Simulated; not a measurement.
# NaSn2As2, PBE: a self-consistent calculation at fixed positions

Program: an electronic-structure code (development build), plane waves with its own PAW datasets. The cell is a known structure type with other elements put in, at an estimated volume, with no exact symmetry. It was generated, and needn't be a real material.

## Input

Lengths are in Å, energies in eV and positions fractional. Keys for the starting density, mixing and convergence are left out.

```yaml
crystal:
  lattice:
    - [4.01517769, 0.16901974, -0.08804549]
    - [-1.86121302, 3.47350456, 0.04257158]
    - [-2.16085984, 1.09764384, 8.9892604]
  atoms:
    - { symbol: Na, position: [0.960267, 0.965169, 0.969186] }
    - { symbol: Sn, position: [0.254901, 0.803199, 0.600577] }
    - { symbol: Sn, position: [0.841628, 0.273268, 0.376571] }
    - { symbol: As, position: [0.368447, 0.668724, 0.22199] }
    - { symbol: As, position: [0.623473, 0.388931, 0.773828] }
kpoints:
  mp_grid: { grid: [5, 5, 2], shift: [0.0, 0.0, 0.0] }
magnetization:
  spin_polarized: false
scf:
  occupations: { method: fermi_dirac }
  lower_state_search: "off"
hamiltonian:
  pseudopotentials: { kind: paw }
  xc: pbe
basis:
  ecutwfc: 420
```

## Result

- Free energy: -23247.5835 eV per cell, -4649.5167 eV per atom (its zero depends on the PAW datasets)
- Energy extrapolated to zero smearing: -23247.5416 eV per cell
- Valence electrons: 67
- k-points at the start of the run: 26
- Spin: not polarised

Electrons near each atom are the smooth valence density's integral over a sphere (radii in Å: Na 1.40, Sn 1.40, As 1.40). The spheres may overlap, only waves up to 11 Å⁻¹ are summed, and the values aren't ionic charges.

| Atom | Electrons |
|---|---|
| Na 1 | 8.30 |
| Sn 2 | 12.21 |
| Sn 3 | 12.26 |
| As 4 | 14.02 |
| As 5 | 14.01 |

Long-wave Fourier components of the smooth valence density, as the integral over the cell of the density times exp(-iG·r), in electrons:

| h k l | d, Å | Re | Im |
|---|---|---|---|
| 0 0 1 | 8.939 | -6.73 | 0.30 |
| 0 0 2 | 4.470 | -12.9 | 2.76 |
| 1 0 0 | 3.566 | -3.92 | -0.13 |
| 1 0 -1 | 3.527 | 6.07 | 6.11 |
| 0 1 0 | 3.517 | -5.39 | 3.66 |
| 0 1 1 | 3.432 | 7.83 | 2.57 |
| 1 -1 -1 | 3.358 | -5.89 | -6.43 |
| 1 -1 0 | 3.237 | -11.6 | 0.71 |
| 0 1 -1 | 3.134 | -1.66 | 0.68 |
| 1 0 1 | 3.132 | -4.11 | 0.63 |
| 1 -1 -2 | 3.057 | 5.19 | -3.81 |
| 1 0 -2 | 3.055 | 39.5 | -8.02 |
| 0 0 3 | 2.980 | 4.20 | 5.00 |
| 0 1 2 | 2.962 | 38.2 | -0.40 |

This state isn't known to be the ground state.
